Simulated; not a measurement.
# CrOCl4, r2SCAN +U: a self-consistent calculation at fixed positions

Program: an electronic-structure code (development build), plane waves with its own PAW datasets. The cell is a known structure type with other elements put in, then strained and with its atoms displaced. It was generated, and needn't be a real material.

## Input

Lengths are in Å, energies in eV and positions fractional. Keys for the starting density, mixing and convergence are left out.

```yaml
crystal:
  lattice:
    - [-0.041423, -0.053947, 3.929464]
    - [4.180446, -4.256347, 1.978024]
    - [4.195697, 4.230176, -2.06595]
  atoms:
    - { symbol: Cr, position: [0.996946, 0.997704, 0.994202] }
    - { symbol: O, position: [0.546507, 0.994786, 0.008273] }
    - { symbol: Cl, position: [0.338597, 0.8059, 0.323597] }
    - { symbol: Cl, position: [0.14243, 0.672241, 0.8018] }
    - { symbol: Cl, position: [0.826509, 0.194248, 0.678769] }
    - { symbol: Cl, position: [0.015677, 0.330177, 0.184164] }
kpoints:
  mp_grid: { grid: [5, 3, 3], shift: [0.5, 0.5, 0.5] }
magnetization:
  spin_polarized: true
scf:
  occupations: { method: fermi_dirac }
hamiltonian:
  pseudopotentials: { kind: paw }
  xc: r2scan
  hubbard:
    projectors: all-electron-ortho-atomic
    sites: [{ species: Cr, l: d, u_eff: 1.64 }]
basis:
  ecutwfc: 500
```

## Result

- Free energy: -8285.8836 eV per cell, -1380.9806 eV per atom (its zero depends on the PAW datasets)
- Energy extrapolated to zero smearing: -8285.8073 eV per cell
- Valence electrons: 48
- k-points at the start of the run: 23
- Spin: collinear
- Total spin moment of the cell: about 0.0 μB

Electrons near each atom are the smooth valence density's integral over a sphere (radii in Å: Cr 1.40, O 0.95, Cl 1.28). The spheres may overlap, only waves up to 11 Å⁻¹ are summed, and the values aren't ionic charges. The spin moments are the program's own, from other spheres that don't overlap.

| Atom | Electrons | Spin moment, μB |
|---|---|---|
| Cr 1 | 13.87 | 1.84 |
| O 2 | 5.47 | -0.78 |
| Cl 3 | 6.09 | -0.29 |
| Cl 4 | 6.10 | -0.27 |
| Cl 5 | 6.11 | -0.28 |
| Cl 6 | 6.08 | -0.31 |

Eigenvalues of the Hubbard occupation matrices (spin up; spin down):

- Cr 1 3d: 0.43 0.51 0.74 0.74 0.95; 0.12 0.14 0.14 0.28 0.35

Long-wave Fourier components of the smooth valence density, as its integral over the cell times exp(-iG·r), in electrons:

| h k l | d, Å | Re | Im |
|---|---|---|---|
| 0 1 0 | 5.961 | 16.2 | 0.41 |
| 0 0 1 | 5.922 | 16.8 | 0.37 |
| 0 1 -1 | 4.215 | 12.5 | -0.21 |
| 0 1 1 | 4.187 | 12.9 | 0.04 |
| 1 1 -1 | 3.598 | 11.5 | -2.72 |
| 1 0 -1 | 3.585 | 12.1 | -2.70 |
| 1 1 0 | 3.527 | 11.5 | -1.87 |
| 1 0 0 | 3.523 | 12.0 | -1.94 |
| 0 2 0 | 2.981 | 4.40 | 0.61 |
| 0 0 2 | 2.961 | 4.12 | -0.15 |
| 1 1 -2 | 2.761 | 3.72 | 0.40 |
| 1 0 -2 | 2.752 | -4.00 | 5.61 |
| 1 2 -1 | 2.742 | -4.44 | 6.19 |
| 1 -1 -1 | 2.725 | 3.83 | 1.49 |

This state isn't known to be the ground state.
